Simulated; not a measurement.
# Sn2Er2Pd4, PBE: a self-consistent calculation at fixed positions

Program: an electronic-structure code (development build), plane waves with its own PAW datasets. The cell matches entry 1524842 of the Crystallography Open Database, at 1.002 times its volume per atom.

## Input

Lengths are in Å, energies in eV and positions fractional. Keys for the starting density, mixing and convergence are left out.

```yaml
crystal:
  lattice:
    - [0.0, 3.34844462, 3.34844462]
    - [6.69688925, 0.0, 6.69688925]
    - [3.34844462, 3.34844462, 0.0]
  atoms:
    - { symbol: Sn, position: [0.5, 0.25, 0.5] }
    - { symbol: Sn, position: [0.5, 0.75, 0.5] }
    - { symbol: Er, position: [0.0, 0.0, 0.0], spin: 3.0 }
    - { symbol: Er, position: [0.0, 0.5, 0.0], spin: 3.0 }
    - { symbol: Pd, position: [0.25, 0.125, 0.25], spin: 1.0 }
    - { symbol: Pd, position: [0.25, 0.625, 0.25], spin: 1.0 }
    - { symbol: Pd, position: [0.75, 0.375, 0.75], spin: 1.0 }
    - { symbol: Pd, position: [0.75, 0.875, 0.75], spin: 1.0 }
kpoints:
  mp_grid: { grid: [5, 3, 5], shift: [0.0, 0.0, 0.0] }
magnetization:
  spin_polarized: true
scf:
  occupations: { method: fermi_dirac }
hamiltonian:
  pseudopotentials: { kind: paw }
  xc: pbe
basis:
  ecutwfc: 420
```

## Result

- Free energy: -64120.7455 eV per cell, -8015.0932 eV per atom (its zero depends on the PAW datasets)
- Energy extrapolated to zero smearing: -64120.5836 eV per cell
- Valence electrons: 144
- k-points at the start of the run: 38 (the crystal's symmetry wasn't imposed)
- Spin: collinear
- Total spin moment of the cell: about 5.3 μB

Electrons near each atom are the smooth valence density's integral over a sphere (radii in Å: Sn 1.40, Er 1.40, Pd 1.40). The spheres may overlap, only waves up to 11 Å⁻¹ are summed, and the values aren't ionic charges. The spin moments are the program's own, from other spheres that don't overlap.

| Atom | Electrons | Spin moment, μB |
|---|---|---|
| Sn 1 | 12.32 | 0.00 |
| Sn 2 | 12.32 | 0.00 |
| Er 3 | 20.05 | 2.62 |
| Er 4 | 20.05 | 2.62 |
| Pd 5 | 17.35 | 0.01 |
| Pd 6 | 17.35 | 0.01 |
| Pd 7 | 17.35 | 0.01 |
| Pd 8 | 17.35 | 0.01 |

Long-wave Fourier components of the smooth valence density, as its integral over the cell times exp(-iG·r), in electrons:

| h k l | d, Å | Re | Im |
|---|---|---|---|
| 0 2 0 | 3.866 | 13.7 | 0.00 |
| 1 2 1 | 3.866 | 13.7 | 0.00 |
| 0 0 1 | 3.866 | 13.7 | 0.00 |
| 1 0 0 | 3.866 | 13.7 | 0.00 |
| 0 2 1 | 3.348 | -1.84 | 0.00 |
| 1 2 0 | 3.348 | -1.84 | 0.00 |
| 1 0 1 | 3.348 | -1.84 | 0.00 |
| 1 4 1 | 2.368 | 74.0 | 0.00 |
| 0 2 -1 | 2.368 | 74.0 | 0.00 |
| 1 -2 0 | 2.368 | 74.0 | 0.00 |
| 1 0 -1 | 2.368 | 74.0 | 0.00 |
| 1 2 2 | 2.368 | 74.0 | 0.00 |
| 2 2 1 | 2.368 | 74.0 | 0.00 |
| 0 4 1 | 2.019 | 10.0 | 0.00 |

This state isn't known to be the ground state. An open f shell has many self-consistent states, and a run often ends in a higher one.
